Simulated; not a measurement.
# Cs2Gd2Mn2Se6, PBE: a self-consistent calculation at fixed positions

Program: an electronic-structure code (development build), plane waves with its own PAW datasets. The cell is disordered. It was generated, and needn't be a real material.

## Input

Lengths are in Å, energies in eV and positions fractional. Keys for the starting density, mixing and convergence are left out.

```yaml
crystal:
  lattice:
    - [8.06606, 0.931772, -1.328878]
    - [-0.254574, 7.270346, -2.255904]
    - [-1.491614, 0.308301, 6.674462]
  atoms:
    - { symbol: Cs, position: [0.137083, 0.584539, 0.096381] }
    - { symbol: Cs, position: [0.845312, 0.458577, 0.439815] }
    - { symbol: Gd, position: [0.69441, 0.841616, 0.855215] }
    - { symbol: Gd, position: [0.081278, 0.098358, 0.113844] }
    - { symbol: Mn, position: [0.729843, 0.259032, 0.787569] }
    - { symbol: Mn, position: [0.696894, 0.919394, 0.413718] }
    - { symbol: Se, position: [0.290468, 0.380809, 0.621098] }
    - { symbol: Se, position: [0.042373, 0.954855, 0.482825] }
    - { symbol: Se, position: [0.404591, 0.868463, 0.053756] }
    - { symbol: Se, position: [0.304985, 0.730593, 0.638859] }
    - { symbol: Se, position: [0.543169, 0.537635, 0.968425] }
    - { symbol: Se, position: [0.298279, 0.118956, 0.81949] }
kpoints:
  mp_grid: { grid: [3, 3, 3], shift: [0.5, 0.5, 0.0] }
magnetization:
  spin_polarized: false
scf:
  occupations: { method: fermi_dirac }
  lower_state_search: "off"
hamiltonian:
  pseudopotentials: { kind: paw }
  xc: pbe
basis:
  ecutwfc: 420
```

## Result

- Free energy: -70599.2790 eV per cell, -5883.2733 eV per atom (its zero depends on the PAW datasets)
- Energy extrapolated to zero smearing: -70598.1005 eV per cell
- Valence electrons: 180
- k-points at the start of the run: 14
- Spin: not polarised

Electrons near each atom are the smooth valence density's integral over a sphere (radii in Å: Cs 1.40, Gd 1.40, Mn 1.40, Se 1.40). The spheres may overlap, only waves up to 11 Å⁻¹ are summed, and the values aren't ionic charges.

| Atom | Electrons |
|---|---|
| Cs 1 | 6.70 |
| Cs 2 | 6.68 |
| Gd 3 | 15.78 |
| Gd 4 | 15.79 |
| Mn 5 | 13.88 |
| Mn 6 | 13.92 |
| Se 7 | 14.93 |
| Se 8 | 14.90 |
| Se 9 | 15.03 |
| Se 10 | 14.97 |
| Se 11 | 14.93 |
| Se 12 | 14.93 |

Long-wave Fourier components of the smooth valence density, as its integral over the cell times exp(-iG·r), in electrons:

| h k l | d, Å | Re | Im |
|---|---|---|---|
| 1 0 0 | 7.651 | -14.6 | -16.1 |
| 0 1 0 | 7.391 | 28.2 | 11.8 |
| 0 0 1 | 6.230 | 11.6 | 32.6 |
| 1 0 -1 | 5.955 | -29.3 | 25.4 |
| 1 1 0 | 5.425 | 11.3 | -18.1 |
| 0 1 -1 | 5.347 | -9.72 | 8.77 |
| 1 1 -1 | 5.271 | 5.02 | -35.1 |
| 1 -1 0 | 5.213 | 19.8 | 18.5 |
| 0 1 1 | 4.337 | 9.12 | -10.3 |
| 1 -1 -1 | 4.189 | -0.59 | -1.87 |
| 1 0 1 | 4.170 | -16.9 | -22.0 |
| 2 0 -1 | 3.929 | 33.9 | 31.5 |
| 1 -1 1 | 3.832 | 3.30 | -6.06 |
| 2 0 0 | 3.825 | -30.7 | -9.22 |

This state isn't known to be the ground state.
